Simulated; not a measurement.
# Ir12Hf4Mg4, PBE: a self-consistent calculation at fixed positions

Program: an electronic-structure code (development build), plane waves with its own PAW datasets. The cell is disordered. It was generated, and needn't be a real material.

## Input

Lengths are in Å, energies in eV and positions fractional. Keys for the starting density, mixing and convergence are left out.

```yaml
crystal:
  lattice:
    - [6.585488, 0.411348, -0.831549]
    - [1.431002, 6.214675, -1.635798]
    - [0.779055, 0.168713, 7.549671]
  atoms:
    - { symbol: Ir, position: [0.883294, 0.937699, 0.475027], spin: 1.0 }
    - { symbol: Ir, position: [0.601911, 0.398356, 0.127876], spin: 1.0 }
    - { symbol: Ir, position: [0.85199, 0.603861, 0.282947], spin: 1.0 }
    - { symbol: Ir, position: [0.074367, 0.059491, 0.811327], spin: 1.0 }
    - { symbol: Ir, position: [0.201933, 0.653389, 0.302593], spin: 1.0 }
    - { symbol: Ir, position: [0.733953, 0.026064, 0.937436], spin: 1.0 }
    - { symbol: Ir, position: [0.845167, 0.719985, 0.687765], spin: 1.0 }
    - { symbol: Ir, position: [0.158663, 0.250046, 0.123692], spin: 1.0 }
    - { symbol: Ir, position: [0.215503, 0.687848, 0.636585], spin: 1.0 }
    - { symbol: Ir, position: [0.886923, 0.111812, 0.221716], spin: 1.0 }
    - { symbol: Ir, position: [0.684891, 0.242377, 0.710118], spin: 1.0 }
    - { symbol: Ir, position: [0.518692, 0.704043, 0.82029], spin: 1.0 }
    - { symbol: Hf, position: [0.305936, 0.451204, 0.890489] }
    - { symbol: Hf, position: [0.219007, 0.052977, 0.421368] }
    - { symbol: Hf, position: [0.467562, 0.335129, 0.429449] }
    - { symbol: Hf, position: [0.878337, 0.477715, 0.930218] }
    - { symbol: Mg, position: [0.210945, 0.857145, 0.068815] }
    - { symbol: Mg, position: [0.504679, 0.994561, 0.166931] }
    - { symbol: Mg, position: [0.855401, 0.375138, 0.499206] }
    - { symbol: Mg, position: [0.430824, 0.043897, 0.716523] }
kpoints:
  mp_grid: { grid: [3, 3, 3], shift: [0.0, 0.5, 0.5] }
magnetization:
  spin_polarized: true
scf:
  occupations: { method: cold, width: 0.0115 }
hamiltonian:
  pseudopotentials: { kind: paw }
  xc: pbe
basis:
  ecutwfc: 420
```

## Result

- Free energy: -213792.8924 eV per cell, -10689.6446 eV per atom (its zero depends on the PAW datasets)
- Energy extrapolated to zero smearing: -213792.8923 eV per cell
- Valence electrons: 348
- k-points at the start of the run: 14
- Spin: collinear

Electrons near each atom are the smooth valence density's integral over a sphere (radii in Å: Ir 1.40, Hf 1.40, Mg 1.40). The spheres may overlap, only waves up to 11 Å⁻¹ are summed, and the values aren't ionic charges. The spin moments are the program's own, from other spheres that don't overlap.

| Atom | Electrons | Spin moment, μB |
|---|---|---|
| Ir 1 | 16.63 | 0.02 |
| Ir 2 | 16.41 | 0.00 |
| Ir 3 | 16.32 | 0.01 |
| Ir 4 | 16.39 | 0.01 |
| Ir 5 | 16.41 | 0.01 |
| Ir 6 | 16.65 | 0.02 |
| Ir 7 | 16.59 | 0.01 |
| Ir 8 | 16.43 | 0.01 |
| Ir 9 | 16.54 | 0.01 |
| Ir 10 | 16.71 | 0.01 |
| Ir 11 | 16.63 | 0.01 |
| Ir 12 | 16.41 | 0.01 |
| Hf 13 | 24.40 | 0.00 |
| Hf 14 | 24.48 | 0.01 |
| Hf 15 | 24.41 | 0.01 |
| Hf 16 | 24.55 | 0.00 |
| Mg 17 | 10.02 | 0.00 |
| Mg 18 | 9.68 | 0.00 |
| Mg 19 | 10.00 | 0.00 |
| Mg 20 | 9.89 | 0.00 |

Long-wave Fourier components of the smooth valence density, as its integral over the cell times exp(-iG·r), in electrons:

| h k l | d, Å | Re | Im |
|---|---|---|---|
| 0 0 1 | 7.425 | 7.20 | 6.68 |
| 1 0 0 | 6.328 | 15.5 | -3.52 |
| 0 1 0 | 6.135 | -8.87 | -25.9 |
| 0 1 -1 | 5.299 | -3.57 | -0.63 |
| 1 1 0 | 5.290 | 24.8 | 12.0 |
| 1 0 1 | 4.924 | -13.8 | 1.16 |
| 1 0 -1 | 4.716 | 10.8 | 21.7 |
| 1 1 -1 | 4.631 | -8.92 | -15.9 |
| 0 1 1 | 4.311 | -42.3 | -14.4 |
| 1 1 1 | 4.045 | -18.2 | -19.4 |
| 1 -1 0 | 3.853 | 7.65 | -26.5 |
| 0 0 2 | 3.713 | -7.22 | 38.2 |
| 1 -1 1 | 3.663 | -30.8 | 33.0 |
| 0 1 -2 | 3.515 | -12.7 | -5.80 |

This state isn't known to be the ground state.
